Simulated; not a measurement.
# H4Ba2, PBE: a self-consistent calculation at fixed positions

Program: an electronic-structure code (development build), plane waves with its own PAW datasets. The cell is a known structure type with other elements put in, then strained and with its atoms displaced. It was generated, and needn't be a real material.

## Input

Lengths are in Å, energies in eV and positions fractional. Keys for the starting density, mixing and convergence are left out.

```yaml
crystal:
  lattice:
    - [3.64579, 2.267528, -0.012271]
    - [3.634702, -2.250044, 0.026244]
    - [2.335973, 0.068908, -7.611164]
  atoms:
    - { symbol: H, position: [0.445957, 0.111712, 0.940653] }
    - { symbol: H, position: [0.886652, 0.554236, 0.557434] }
    - { symbol: H, position: [0.561702, 0.880399, 0.060895] }
    - { symbol: H, position: [0.104927, 0.445031, 0.440015] }
    - { symbol: Ba, position: [0.180115, 0.81193, 0.749905] }
    - { symbol: Ba, position: [0.819208, 0.179195, 0.248158] }
kpoints:
  mp_grid: { grid: [5, 5, 3], shift: [0.5, 0.5, 0.5] }
magnetization:
  spin_polarized: false
scf:
  occupations: { method: fermi_dirac }
  lower_state_search: "off"
hamiltonian:
  pseudopotentials: { kind: paw }
  xc: pbe
basis:
  ecutwfc: 420
```

## Result

- Free energy: -11962.3113 eV per cell, -1993.7186 eV per atom (its zero depends on the PAW datasets)
- Energy extrapolated to zero smearing: -11962.2735 eV per cell
- Valence electrons: 24
- k-points at the start of the run: 38
- Spin: not polarised

Electrons near each atom are the smooth valence density's integral over a sphere (radii in Å: H 0.66, Ba 1.40). The spheres may overlap, only waves up to 11 Å⁻¹ are summed, and the values aren't ionic charges.

| Atom | Electrons |
|---|---|
| H 1 | 0.59 |
| H 2 | 0.60 |
| H 3 | 0.59 |
| H 4 | 0.60 |
| Ba 5 | 7.35 |
| Ba 6 | 7.35 |

Long-wave Fourier components of the smooth valence density, as its integral over the cell times exp(-iG·r), in electrons:

| h k l | d, Å | Re | Im |
|---|---|---|---|
| 0 0 1 | 7.615 | 0.10 | -0.03 |
| 0 0 2 | 3.807 | -7.59 | -0.11 |
| 0 1 0 | 3.790 | 3.51 | 0.14 |
| 1 0 0 | 3.789 | 3.71 | 0.08 |
| 1 0 1 | 3.654 | 5.69 | 0.05 |
| 0 1 1 | 3.607 | -5.59 | -0.24 |
| 1 1 1 | 3.587 | -0.15 | 0.06 |
| 1 1 0 | 3.482 | 5.56 | 0.22 |
| 0 1 -1 | 3.213 | 9.03 | 0.16 |
| 1 0 -1 | 3.180 | -8.87 | 0.05 |
| 1 1 2 | 3.050 | -9.86 | -0.35 |
| 1 0 2 | 2.953 | -1.78 | 0.04 |
| 0 1 2 | 2.904 | -1.75 | -0.10 |
| 1 1 -1 | 2.866 | 0.17 | 0.02 |

This state isn't known to be the ground state.
